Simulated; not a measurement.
# LaPb3, r2SCAN: a self-consistent calculation at fixed positions

Program: an electronic-structure code (development build), plane waves with its own PAW datasets. The cell matches entry 1538830 of the Crystallography Open Database, at 0.983 times its volume per atom.

## Input

Lengths are in Å, energies in eV and positions fractional. Keys for the starting density, mixing and convergence are left out.

```yaml
crystal:
  lattice:
    - [4.878517, 0.0, 0.0]
    - [0.0, 4.878517, 0.0]
    - [0.0, 0.0, 4.878517]
  atoms:
    - { symbol: La, position: [0.0, 0.0, 0.0] }
    - { symbol: Pb, position: [0.0, 0.5, 0.5] }
    - { symbol: Pb, position: [0.5, 0.0, 0.5] }
    - { symbol: Pb, position: [0.5, 0.5, 0.0] }
kpoints:
  mp_grid: { grid: [4, 4, 4], shift: [0.5, 0.5, 0.5] }
magnetization:
  spin_polarized: false
scf:
  occupations: { method: fermi_dirac }
  lower_state_search: "off"
hamiltonian:
  pseudopotentials: { kind: paw }
  xc: r2scan
basis:
  ecutwfc: 500
```

## Result

- Free energy: -42029.5235 eV per cell, -10507.3809 eV per atom (its zero depends on the PAW datasets)
- Energy extrapolated to zero smearing: -42029.4892 eV per cell
- Valence electrons: 53
- k-points at the start of the run: 4
- Spin: not polarised

Electrons near each atom are the smooth valence density's integral over a sphere (radii in Å: La 1.40, Pb 1.40). The spheres may overlap, only waves up to 11 Å⁻¹ are summed, and the values aren't ionic charges.

| Atom | Electrons |
|---|---|
| La 1 | 8.21 |
| Pb 2 | 12.08 |
| Pb 3 | 12.08 |
| Pb 4 | 12.08 |

Long-wave Fourier components of the smooth valence density, as its integral over the cell times exp(-iG·r), in electrons:

| h k l | d, Å | Re | Im |
|---|---|---|---|
| 0 0 1 | 4.878 | -3.62 | 0.00 |
| 0 1 0 | 4.878 | -3.62 | 0.00 |
| 1 0 0 | 4.878 | -3.62 | 0.00 |
| 0 1 1 | 3.450 | -3.73 | 0.00 |
| 0 1 -1 | 3.450 | -3.73 | 0.00 |
| 1 0 1 | 3.450 | -3.73 | 0.00 |
| 1 0 -1 | 3.450 | -3.73 | 0.00 |
| 1 1 0 | 3.450 | -3.73 | 0.00 |
| 1 -1 0 | 3.450 | -3.73 | 0.00 |
| 1 1 1 | 2.817 | 24.4 | 0.00 |
| 1 1 -1 | 2.817 | 24.4 | 0.00 |
| 1 -1 1 | 2.817 | 24.4 | 0.00 |
| 1 -1 -1 | 2.817 | 24.4 | 0.00 |
| 0 0 2 | 2.439 | 20.0 | 0.00 |

This state isn't known to be the ground state.
